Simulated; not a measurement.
# Ce4Pd4Pb2, a composed functional: a self-consistent calculation at fixed positions

Program: an electronic-structure code (development build), plane waves with its own PAW datasets. The cell is a slab in vacuum. It was generated, and needn't be a real material.

## Input

Lengths are in Å, energies in eV and positions fractional. Keys for the starting density, mixing and convergence are left out.

```yaml
crystal:
  lattice:
    - [7.829384, 0.0, 0.0]
    - [0.002701, 8.713691, 0.0]
    - [0.0, 0.0, 19.96773438]
  atoms:
    - { symbol: Ce, position: [0.16728, 0.491574, 0.57431325] }
    - { symbol: Ce, position: [0.284861, 0.088403, 0.47968181] }
    - { symbol: Ce, position: [0.838157, 0.188994, 0.51684943] }
    - { symbol: Ce, position: [0.680133, 0.784295, 0.42568675] }
    - { symbol: Pd, position: [0.376045, 0.750155, 0.52340142] }
    - { symbol: Pd, position: [0.099786, 0.348559, 0.44864752] }
    - { symbol: Pd, position: [0.621985, 0.959116, 0.55666043] }
    - { symbol: Pd, position: [0.865778, 0.563224, 0.47890638] }
    - { symbol: Pb, position: [0.012003, 0.845646, 0.53530753] }
    - { symbol: Pb, position: [0.517358, 0.447484, 0.45967612] }
kpoints:
  mp_grid: { grid: [3, 2, 1], shift: [0.0, 0.5, 0.0] }
magnetization:
  spin_polarized: false
scf:
  occupations: { method: cold, width: 0.0143 }
  lower_state_search: "off"
hamiltonian:
  pseudopotentials: { kind: paw }
  xc: { exchange: pbe, correlation: pbe }
efield:
  axis: 3
  dipole_correction: true
  amplitude: 0.142
basis:
  ecutwfc: 420
```

## Result

- Free energy: -78002.8981 eV per cell, -7800.2898 eV per atom (its zero depends on the PAW datasets)
- Energy extrapolated to zero smearing: -78002.8968 eV per cell
- Valence electrons: 148
- k-points at the start of the run: 3
- Spin: not polarised

Electrons near each atom are the smooth valence density's integral over a sphere (radii in Å: Ce 1.40, Pd 1.40, Pb 1.40). The spheres may overlap, only waves up to 11 Å⁻¹ are summed, and the values aren't ionic charges.

| Atom | Electrons |
|---|---|
| Ce 1 | 9.31 |
| Ce 2 | 9.29 |
| Ce 3 | 9.33 |
| Ce 4 | 9.36 |
| Pd 5 | 17.16 |
| Pd 6 | 17.29 |
| Pd 7 | 17.18 |
| Pd 8 | 17.27 |
| Pb 9 | 12.08 |
| Pb 10 | 12.02 |

Long-wave Fourier components of the smooth valence density, as its integral over the cell times exp(-iG·r), in electrons:

| h k l | d, Å | Re | Im |
|---|---|---|---|
| 0 0 1 | 19.968 | -140 | 0.07 |
| 0 0 2 | 9.984 | 118 | -0.12 |
| 0 1 0 | 8.714 | -9.41 | 15.0 |
| 0 1 1 | 7.986 | 2.79 | -4.59 |
| 0 1 -1 | 7.986 | 14.8 | -23.7 |
| 1 0 0 | 7.829 | 4.59 | 2.09 |
| 1 0 1 | 7.289 | -2.23 | -2.89 |
| 1 0 -1 | 7.289 | -6.97 | -0.78 |
| 0 0 3 | 6.656 | -87.3 | 0.06 |
| 0 1 2 | 6.565 | 4.58 | -6.58 |
| 0 1 -2 | 6.565 | -19.0 | 30.1 |
| 1 0 2 | 6.161 | 1.09 | 3.79 |
| 1 0 -2 | 6.161 | 8.13 | -1.46 |
| 1 1 0 | 5.825 | -24.3 | -6.43 |

This state isn't known to be the ground state.
